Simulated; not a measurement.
# Ca2Nd2, PBE: a self-consistent calculation at fixed positions

Program: an electronic-structure code (development build), plane waves with its own PAW datasets. The cell is a known structure type with other elements put in, at an estimated volume. It was generated, and needn't be a real material.

## Input

Lengths are in Å, energies in eV and positions fractional. Keys for the starting density, mixing and convergence are left out.

```yaml
crystal:
  lattice:
    - [0.0, 5.93307015, 5.93307015]
    - [2.96653507, 0.0, 2.96653507]
    - [2.96653507, 2.96653507, 0.0]
  atoms:
    - { symbol: Ca, position: [0.25, 0.5, 0.5] }
    - { symbol: Ca, position: [0.75, 0.5, 0.5] }
    - { symbol: Nd, position: [0.0, 0.0, 0.0], spin: 3, spin_axis: [0.53452, 0.80178, 0.26726] }
    - { symbol: Nd, position: [0.5, 0.0, 0.0], spin: 3, spin_axis: [-0.8165, -0.40825, 0.40825] }
kpoints:
  mp_grid: { grid: [3, 5, 5], shift: [0.0, 0.0, 0.0] }
magnetization:
  noncollinear: true
  spin_orbit: false
scf:
  occupations: { method: fermi_dirac }
hamiltonian:
  pseudopotentials: { kind: paw }
  xc: pbe
basis:
  ecutwfc: 420
```

## Result

- Free energy: -18291.5032 eV per cell, -4572.8758 eV per atom (its zero depends on the PAW datasets)
- Energy extrapolated to zero smearing: -18291.3407 eV per cell
- Valence electrons: 48
- k-points at the start of the run: 24
- Spin: spinor wavefunctions
- Total spin moment of the cell: about (-1.0, 1.3, 2.3) μB

Electrons near each atom are the smooth valence density's integral over a sphere (radii in Å: Ca 1.40, Nd 1.40). The spheres may overlap, only waves up to 11 Å⁻¹ are summed, and the values aren't ionic charges. The spin moments are the program's own, under a smooth weight round each atom that overlaps its neighbours', so an atom can show some of a neighbour's spin and they needn't add up to the total.

| Atom | Electrons | Spin moment (x, y, z), μB |
|---|---|---|
| Ca 1 | 8.81 | -0.02, 0.03, 0.05 |
| Ca 2 | 8.81 | -0.02, 0.03, 0.05 |
| Nd 3 | 11.78 | 1.91, 2.57, 0.66 |
| Nd 4 | 11.78 | -2.66, -1.53, 1.13 |

Long-wave Fourier components of the smooth valence density, as its integral over the cell times exp(-iG·r), in electrons:

| h k l | d, Å | Re | Im |
|---|---|---|---|
| 2 0 0 | 3.425 | 2.89 | 0.00 |
| 0 0 1 | 3.425 | 2.86 | 0.00 |
| 0 1 0 | 3.425 | 2.86 | 0.00 |
| 2 1 1 | 3.425 | 2.86 | 0.00 |
| 0 1 1 | 2.966 | 23.8 | 0.00 |
| 2 0 1 | 2.966 | 23.8 | 0.00 |
| 2 1 0 | 2.966 | 23.8 | 0.00 |
| 4 1 1 | 2.098 | 15.1 | 0.00 |
| 2 0 -1 | 2.098 | 15.1 | 0.00 |
| 2 -1 0 | 2.098 | 15.1 | 0.00 |
| 2 2 1 | 2.098 | 15.1 | 0.00 |
| 0 1 -1 | 2.098 | 15.1 | 0.00 |
| 2 1 2 | 2.098 | 15.1 | 0.00 |
| 2 -1 -1 | 1.789 | -1.27 | 0.00 |

This state isn't known to be the ground state. An open f shell has many self-consistent states, and a run often ends in a higher one.
